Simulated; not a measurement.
# Al2Ag2Te4, PBE: a self-consistent calculation at fixed positions

Program: an electronic-structure code (development build), plane waves with its own PAW datasets. The cell is strained, with displaced atoms. It was generated, and needn't be a real material.

## Input

Lengths are in Å, energies in eV and positions fractional. Keys for the starting density, mixing and convergence are left out.

```yaml
crystal:
  lattice:
    - [-0.0392, 6.386004, -0.040653]
    - [6.351985, -0.0392, 0.010687]
    - [3.146352, 3.211595, -5.941965]
  atoms:
    - { symbol: Al, position: [0.500488, 0.530207, 0.973109] }
    - { symbol: Al, position: [0.27868, 0.698443, 0.491757] }
    - { symbol: Ag, position: [0.018803, 0.028533, 0.993311] }
    - { symbol: Ag, position: [0.662065, 0.137887, 0.573277] }
    - { symbol: Te, position: [0.398475, 0.438936, 0.745479] }
    - { symbol: Te, position: [0.652034, 0.102665, 0.269042] }
    - { symbol: Te, position: [0.868236, 0.890378, 0.759307] }
    - { symbol: Te, position: [0.142243, 0.680929, 0.21095] }
kpoints:
  mp_grid: { grid: [3, 3, 3], shift: [0.5, 0.5, 0.5] }
magnetization:
  spin_polarized: false
scf:
  occupations: { method: fermi_dirac }
  lower_state_search: "off"
hamiltonian:
  pseudopotentials: { kind: paw }
  xc: pbe
basis:
  ecutwfc: 420
```

## Result

- Free energy: -44175.4528 eV per cell, -5521.9316 eV per atom (its zero depends on the PAW datasets)
- Energy extrapolated to zero smearing: -44175.4520 eV per cell
- Valence electrons: 108
- k-points at the start of the run: 14
- Spin: not polarised

Electrons near each atom are the smooth valence density's integral over a sphere (radii in Å: Al 1.40, Ag 1.40, Te 1.40). The spheres may overlap, only waves up to 11 Å⁻¹ are summed, and the values aren't ionic charges.

| Atom | Electrons |
|---|---|
| Al 1 | 2.14 |
| Al 2 | 2.05 |
| Ag 3 | 18.25 |
| Ag 4 | 18.32 |
| Te 5 | 14.43 |
| Te 6 | 14.28 |
| Te 7 | 14.27 |
| Te 8 | 14.23 |

Long-wave Fourier components of the smooth valence density, as the integral over the cell of the density times exp(-iG·r), in electrons:

| h k l | d, Å | Re | Im |
|---|---|---|---|
| 0 0 1 | 5.927 | 3.84 | 8.84 |
| 1 0 1 | 5.652 | 19.3 | -21.7 |
| 0 1 0 | 5.606 | 28.0 | -6.01 |
| 1 0 0 | 5.592 | 4.68 | 12.9 |
| 0 1 1 | 5.591 | 9.92 | 9.61 |
| 1 -1 0 | 4.531 | 0.69 | 9.85 |
| 1 1 1 | 4.476 | 5.48 | -12.3 |
| 1 -1 1 | 3.619 | 22.8 | 34.1 |
| 1 1 2 | 3.583 | 19.2 | -39.5 |
| 1 -1 -1 | 3.580 | 31.6 | -38.4 |
| 1 1 0 | 3.560 | 30.6 | 49.4 |
| 1 0 2 | 3.379 | 12.3 | 5.77 |
| 0 1 -1 | 3.360 | -1.16 | 11.1 |
| 0 1 2 | 3.350 | 12.1 | -13.5 |

This state isn't known to be the ground state.
